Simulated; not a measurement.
# In2Ce4Ge4, PBE: a self-consistent calculation at fixed positions

Program: an electronic-structure code (development build), plane waves with its own PAW datasets. The cell is strained, with displaced atoms. It was generated, and needn't be a real material.

## Input

Lengths are in Å, energies in eV and positions fractional. Keys for the starting density, mixing and convergence are left out.

```yaml
crystal:
  lattice:
    - [7.556516, 0.081954, 0.026263]
    - [0.081954, 8.037994, 0.095241]
    - [0.015213, 0.05517, 4.508974]
  atoms:
    - { symbol: In, position: [0.017147, 0.985841, 0.001689] }
    - { symbol: In, position: [0.496871, 0.535394, 0.972757] }
    - { symbol: Ce, position: [0.183235, 0.67974, 0.475712] }
    - { symbol: Ce, position: [0.319251, 0.201321, 0.48117] }
    - { symbol: Ce, position: [0.862114, 0.305101, 0.4939] }
    - { symbol: Ce, position: [0.692176, 0.797711, 0.533481] }
    - { symbol: Ge, position: [0.349328, 0.87705, 0.026208] }
    - { symbol: Ge, position: [0.095857, 0.388478, 0.046037] }
    - { symbol: Ge, position: [0.652215, 0.116795, 0.950251] }
    - { symbol: Ge, position: [0.896442, 0.62649, 0.015765] }
kpoints:
  mp_grid: { grid: [3, 3, 4], shift: [0.0, 0.5, 0.0] }
magnetization:
  spin_polarized: false
scf:
  occupations: { method: fermi_dirac }
  lower_state_search: "off"
hamiltonian:
  pseudopotentials: { kind: paw }
  xc: pbe
basis:
  ecutwfc: 420
```

## Result

- Free energy: -54682.7621 eV per cell, -5468.2762 eV per atom (its zero depends on the PAW datasets)
- Energy extrapolated to zero smearing: -54682.2578 eV per cell
- Valence electrons: 130
- k-points at the start of the run: 19
- Spin: not polarised

Electrons near each atom are the smooth valence density's integral over a sphere (radii in Å: In 1.40, Ce 1.40, Ge 1.40). The spheres may overlap, only waves up to 11 Å⁻¹ are summed, and the values aren't ionic charges.

| Atom | Electrons |
|---|---|
| In 1 | 11.47 |
| In 2 | 11.40 |
| Ce 3 | 9.34 |
| Ce 4 | 9.23 |
| Ce 5 | 9.32 |
| Ce 6 | 9.28 |
| Ge 7 | 12.90 |
| Ge 8 | 13.07 |
| Ge 9 | 12.77 |
| Ge 10 | 13.02 |

Long-wave Fourier components of the smooth valence density, as its integral over the cell times exp(-iG·r), in electrons:

| h k l | d, Å | Re | Im |
|---|---|---|---|
| 0 1 0 | 8.035 | -1.61 | 4.62 |
| 1 0 0 | 7.555 | 8.78 | -2.16 |
| 1 1 0 | 5.562 | -7.14 | -2.18 |
| 1 -1 0 | 5.447 | -11.5 | 3.48 |
| 0 0 1 | 4.508 | 35.2 | -1.99 |
| 0 2 0 | 4.017 | 0.17 | -3.45 |
| 0 1 1 | 3.972 | 1.82 | 8.29 |
| 0 1 -1 | 3.892 | 0.69 | 1.26 |
| 1 0 1 | 3.882 | -4.86 | -6.68 |
| 1 0 -1 | 3.860 | 11.3 | 6.86 |
| 2 0 0 | 3.778 | 3.56 | 0.95 |
| 1 2 0 | 3.578 | 17.1 | 4.43 |
| 1 1 1 | 3.539 | -0.21 | 2.93 |
| 1 -2 0 | 3.517 | -16.4 | -7.87 |

This state isn't known to be the ground state.
